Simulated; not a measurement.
# H2Lu, PBE: a self-consistent calculation at fixed positions

Program: an electronic-structure code (development build), plane waves with its own PAW datasets. The cell is a known structure type with other elements put in, at an estimated volume. It was generated, and needn't be a real material.

## Input

Lengths are in Å, energies in eV and positions fractional. Keys for the starting density, mixing and convergence are left out.

```yaml
crystal:
  lattice:
    - [0.0, 2.655495, 2.655495]
    - [2.655495, 0.0, 2.655495]
    - [2.655495, 2.655495, 0.0]
  atoms:
    - { symbol: H, position: [0.25, 0.25, 0.25] }
    - { symbol: H, position: [0.75, 0.75, 0.75] }
    - { symbol: Lu, position: [0.0, 0.0, 0.0] }
kpoints:
  mp_grid: { grid: [6, 6, 6], shift: [0.0, 0.0, 0.0] }
magnetization:
  spin_polarized: false
scf:
  occupations: { method: cold, width: 0.065 }
  lower_state_search: "off"
hamiltonian:
  pseudopotentials: { kind: paw }
  xc: pbe
basis:
  ecutwfc: 420
```

## Result

- Free energy: -14765.9076 eV per cell, -4921.9692 eV per atom (its zero depends on the PAW datasets)
- Energy extrapolated to zero smearing: -14765.9071 eV per cell
- Valence electrons: 27
- k-points at the start of the run: 16
- Spin: not polarised

Electrons near each atom are the smooth valence density's integral over a sphere (radii in Å: H 0.66, Lu 1.40). The spheres may overlap, only waves up to 11 Å⁻¹ are summed, and the values aren't ionic charges.

| Atom | Electrons |
|---|---|
| H 1 | 0.66 |
| H 2 | 0.66 |
| Lu 3 | 22.77 |

Long-wave Fourier components of the smooth valence density, as its integral over the cell times exp(-iG·r), in electrons:

| h k l | d, Å | Re | Im |
|---|---|---|---|
| 0 0 1 | 3.066 | 17.3 | 0.00 |
| 0 1 0 | 3.066 | 17.3 | 0.00 |
| 1 0 0 | 3.066 | 17.3 | 0.00 |
| 1 1 1 | 3.066 | 17.3 | 0.00 |
| 0 1 1 | 2.655 | 14.6 | 0.00 |
| 1 0 1 | 2.655 | 14.6 | 0.00 |
| 1 1 0 | 2.655 | 14.6 | 0.00 |
| 1 2 1 | 1.878 | 12.6 | 0.00 |
| 2 1 1 | 1.878 | 12.6 | 0.00 |
| 0 1 -1 | 1.878 | 12.6 | 0.00 |
| 1 0 -1 | 1.878 | 12.6 | 0.00 |
| 1 1 2 | 1.878 | 12.6 | 0.00 |
| 1 -1 0 | 1.878 | 12.6 | 0.00 |
| 0 1 2 | 1.601 | 9.53 | 0.00 |

This state isn't known to be the ground state.
